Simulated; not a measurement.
# Rb4Zn2Tm2O8, PBE: a self-consistent calculation at fixed positions

Program: an electronic-structure code (development build), plane waves with its own PAW datasets. The cell is a known structure type with other elements put in, at an estimated volume. It was generated, and needn't be a real material.

## Input

Lengths are in Å, energies in eV and positions fractional. Keys for the starting density, mixing and convergence are left out.

```yaml
crystal:
  lattice:
    - [5.952953, 0.0, 0.0]
    - [0.0, 6.027821, 0.0]
    - [-0.310324, 0.0, 8.005049]
  atoms:
    - { symbol: Rb, position: [0.29985, 0.25, 0.50484] }
    - { symbol: Rb, position: [0.70015, 0.75, 0.49516] }
    - { symbol: Rb, position: [0.85438, 0.25, 0.82005] }
    - { symbol: Rb, position: [0.14562, 0.75, 0.17995] }
    - { symbol: Zn, position: [0.78706, 0.25, 0.25549] }
    - { symbol: Zn, position: [0.21294, 0.75, 0.74451] }
    - { symbol: Tm, position: [0.3668, 0.25, 0.0259] }
    - { symbol: Tm, position: [0.6332, 0.75, 0.9741] }
    - { symbol: O, position: [0.7983, 0.25, 0.4681] }
    - { symbol: O, position: [0.2017, 0.75, 0.5319] }
    - { symbol: O, position: [0.0524, 0.25, 0.1793] }
    - { symbol: O, position: [0.9476, 0.75, 0.8207] }
    - { symbol: O, position: [0.6402, 0.0223, 0.1813] }
    - { symbol: O, position: [0.3598, 0.5223, 0.8187] }
    - { symbol: O, position: [0.3598, 0.9777, 0.8187] }
    - { symbol: O, position: [0.6402, 0.4777, 0.1813] }
kpoints:
  mp_grid: { grid: [3, 3, 3], shift: [0.5, 0.0, 0.5] }
magnetization:
  spin_polarized: false
scf:
  occupations: { method: fermi_dirac }
  lower_state_search: "off"
hamiltonian:
  pseudopotentials: { kind: paw }
  xc: pbe
basis:
  ecutwfc: 420
```

## Result

- Free energy: -50071.4112 eV per cell, -3129.4632 eV per atom (its zero depends on the PAW datasets)
- Energy extrapolated to zero smearing: -50070.8227 eV per cell
- Valence electrons: 154
- k-points at the start of the run: 10
- Spin: not polarised

Electrons near each atom are the smooth valence density's integral over a sphere (radii in Å: Rb 1.40, Zn 1.40, Tm 1.40, O 0.95). The spheres may overlap, only waves up to 11 Å⁻¹ are summed, and the values aren't ionic charges.

| Atom | Electrons |
|---|---|
| Rb 1 | 7.47 |
| Rb 2 | 7.47 |
| Rb 3 | 7.47 |
| Rb 4 | 7.47 |
| Zn 5 | 14.14 |
| Zn 6 | 14.14 |
| Tm 7 | 20.89 |
| Tm 8 | 20.89 |
| O 9 | 5.61 |
| O 10 | 5.61 |
| O 11 | 5.69 |
| O 12 | 5.69 |
| O 13 | 5.69 |
| O 14 | 5.69 |
| O 15 | 5.69 |
| O 16 | 5.69 |

Long-wave Fourier components of the smooth valence density, as its integral over the cell times exp(-iG·r), in electrons:

| h k l | d, Å | Re | Im |
|---|---|---|---|
| 0 0 1 | 8.005 | 35.6 | 0.00 |
| 1 0 0 | 5.949 | -18.3 | 0.00 |
| 1 0 -1 | 4.866 | -43.6 | 0.00 |
| 0 1 1 | 4.815 | -29.5 | 0.00 |
| 0 1 -1 | 4.815 | 29.5 | 0.00 |
| 1 0 1 | 4.688 | -2.31 | 0.00 |
| 1 1 0 | 4.234 | -1.47 | 0.00 |
| 1 -1 0 | 4.234 | 1.47 | 0.00 |
| 0 0 2 | 4.003 | 8.95 | 0.00 |
| 1 1 -1 | 3.786 | -20.3 | 0.00 |
| 1 -1 -1 | 3.786 | 20.3 | 0.00 |
| 1 1 1 | 3.701 | -25.3 | 0.00 |
| 1 -1 1 | 3.701 | 25.3 | 0.00 |
| 1 0 -2 | 3.382 | -16.9 | 0.00 |

This state isn't known to be the ground state.
